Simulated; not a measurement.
# Se8Au2Ru2, LDA: a self-consistent calculation at fixed positions

Program: an electronic-structure code (development build), plane waves with its own PAW datasets. The cell is a known structure type with other elements put in, at an estimated volume. It was generated, and needn't be a real material.

## Input

Lengths are in Å, energies in eV and positions fractional. Keys for the starting density, mixing and convergence are left out.

```yaml
crystal:
  lattice:
    - [6.080927, 0.0, 0.0]
    - [1.335327, 7.060254, 0.0]
    - [0.349981, 1.668885, 8.146398]
  atoms:
    - { symbol: Se, position: [0.4193, 0.2515, 0.3655] }
    - { symbol: Se, position: [0.5807, 0.7485, 0.6345] }
    - { symbol: Se, position: [0.0459, 0.024, 0.7058] }
    - { symbol: Se, position: [0.9541, 0.976, 0.2942] }
    - { symbol: Se, position: [0.1641, 0.5255, 0.668] }
    - { symbol: Se, position: [0.8359, 0.4745, 0.332] }
    - { symbol: Au, position: [0.0, 0.0, 0.0] }
    - { symbol: Au, position: [0.5, 0.5, 0.5] }
    - { symbol: Se, position: [0.7172, 0.2905, 0.985] }
    - { symbol: Se, position: [0.2828, 0.7095, 0.015] }
    - { symbol: Ru, position: [0.7331, 0.2487, 0.2456] }
    - { symbol: Ru, position: [0.2669, 0.7513, 0.7544] }
kpoints:
  mp_grid: { grid: [3, 3, 3], shift: [0.0, 0.0, 0.0] }
magnetization:
  spin_polarized: false
scf:
  occupations: { method: gaussian, width: 0.1041 }
  lower_state_search: "off"
hamiltonian:
  pseudopotentials: { kind: paw }
  xc: lda
basis:
  ecutwfc: 420
```

## Result

- Free energy: -80306.6907 eV per cell, -6692.2242 eV per atom (its zero depends on the PAW datasets)
- Energy extrapolated to zero smearing: -80306.6674 eV per cell
- Valence electrons: 198
- k-points at the start of the run: 14
- Spin: not polarised

Electrons near each atom are the smooth valence density's integral over a sphere (radii in Å: Se 1.40, Au 1.40, Ru 1.40). The spheres may overlap, only waves up to 11 Å⁻¹ are summed, and the values aren't ionic charges.

| Atom | Electrons |
|---|---|
| Se 1 | 15.36 |
| Se 2 | 15.36 |
| Se 3 | 15.34 |
| Se 4 | 15.34 |
| Se 5 | 15.39 |
| Se 6 | 15.39 |
| Au 7 | 18.10 |
| Au 8 | 18.11 |
| Se 9 | 15.33 |
| Se 10 | 15.33 |
| Ru 11 | 16.35 |
| Ru 12 | 16.35 |

Long-wave Fourier components of the smooth valence density, as its integral over the cell times exp(-iG·r), in electrons:

| h k l | d, Å | Re | Im |
|---|---|---|---|
| 0 0 1 | 8.146 | -12.2 | 0.00 |
| 0 1 0 | 6.917 | -7.36 | 0.00 |
| 1 0 0 | 5.975 | 8.29 | 0.00 |
| 0 1 1 | 5.888 | -14.0 | 0.00 |
| 1 1 0 | 4.991 | 86.0 | 0.00 |
| 1 0 1 | 4.827 | 68.0 | 0.00 |
| 0 1 -1 | 4.817 | 73.4 | 0.00 |
| 1 0 -1 | 4.809 | -13.8 | 0.00 |
| 1 1 1 | 4.568 | 43.5 | 0.00 |
| 1 -1 0 | 4.164 | 3.57 | 0.00 |
| 0 0 2 | 4.073 | -7.83 | 0.00 |
| 1 1 -1 | 4.000 | 22.7 | 0.00 |
| 1 -1 -1 | 3.898 | 0.80 | 0.00 |
| 0 1 2 | 3.865 | 14.8 | 0.00 |

This state isn't known to be the ground state.
